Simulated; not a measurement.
# La2Ni2O2PAs, PBE: a self-consistent calculation at fixed positions

Program: an electronic-structure code (development build), plane waves with its own PAW datasets. The cell is a crystal's, with a point defect. It was generated, and needn't be a real material.

## Input

Lengths are in Å, energies in eV and positions fractional. Keys for the starting density, mixing and convergence are left out.

```yaml
crystal:
  lattice:
    - [4.103415, 0.018136, -0.059356]
    - [0.018136, 4.279628, 0.0415]
    - [-0.118827, 0.08308, 8.054291]
  atoms:
    - { symbol: La, position: [0.28726, 0.222183, 0.157922] }
    - { symbol: La, position: [0.761665, 0.73373, 0.856573] }
    - { symbol: Ni, position: [0.780643, 0.209114, 0.47861] }
    - { symbol: Ni, position: [0.240825, 0.699771, 0.510617] }
    - { symbol: O, position: [0.752589, 0.223383, 0.982449] }
    - { symbol: O, position: [0.214323, 0.763841, 0.008185] }
    - { symbol: P, position: [0.285234, 0.230512, 0.611039] }
    - { symbol: As, position: [0.792094, 0.757797, 0.357577] }
kpoints:
  mp_grid: { grid: [5, 4, 3], shift: [0.0, 0.5, 0.0] }
magnetization:
  spin_polarized: false
scf:
  occupations: { method: fermi_dirac }
  lower_state_search: "off"
hamiltonian:
  pseudopotentials: { kind: paw }
  xc: pbe
basis:
  ecutwfc: 420
```

## Result

- Free energy: -30935.8324 eV per cell, -3866.9790 eV per atom (its zero depends on the PAW datasets)
- Energy extrapolated to zero smearing: -30935.7797 eV per cell
- Valence electrons: 90
- k-points at the start of the run: 30
- Spin: not polarised

Electrons near each atom are the smooth valence density's integral over a sphere (radii in Å: La 1.40, Ni 1.38, O 0.95, P 1.39, As 1.40). The spheres may overlap, only waves up to 11 Å⁻¹ are summed, and the values aren't ionic charges.

| Atom | Electrons |
|---|---|
| La 1 | 8.22 |
| La 2 | 8.30 |
| Ni 3 | 17.93 |
| Ni 4 | 17.93 |
| O 5 | 5.67 |
| O 6 | 5.69 |
| P 7 | 4.71 |
| As 8 | 14.41 |

Long-wave Fourier components of the smooth valence density, as its integral over the cell times exp(-iG·r), in electrons:

| h k l | d, Å | Re | Im |
|---|---|---|---|
| 0 0 1 | 8.050 | -23.9 | -9.47 |
| 0 1 0 | 4.279 | 1.93 | 8.90 |
| 1 0 0 | 4.102 | 6.57 | 8.67 |
| 0 0 2 | 4.025 | 34.2 | 11.7 |
| 0 1 1 | 3.810 | 1.30 | -6.72 |
| 0 1 -1 | 3.747 | 2.12 | -2.25 |
| 1 0 -1 | 3.699 | -7.91 | -2.30 |
| 1 0 1 | 3.612 | -0.62 | -5.65 |
| 1 1 0 | 2.975 | 15.9 | 10.6 |
| 0 1 2 | 2.962 | -12.1 | -0.69 |
| 1 -1 0 | 2.948 | -15.2 | 3.83 |
| 1 0 -2 | 2.916 | 28.8 | -6.74 |
| 0 1 -2 | 2.903 | 11.8 | -2.41 |
| 1 0 2 | 2.832 | -20.0 | 2.03 |

This state isn't known to be the ground state.
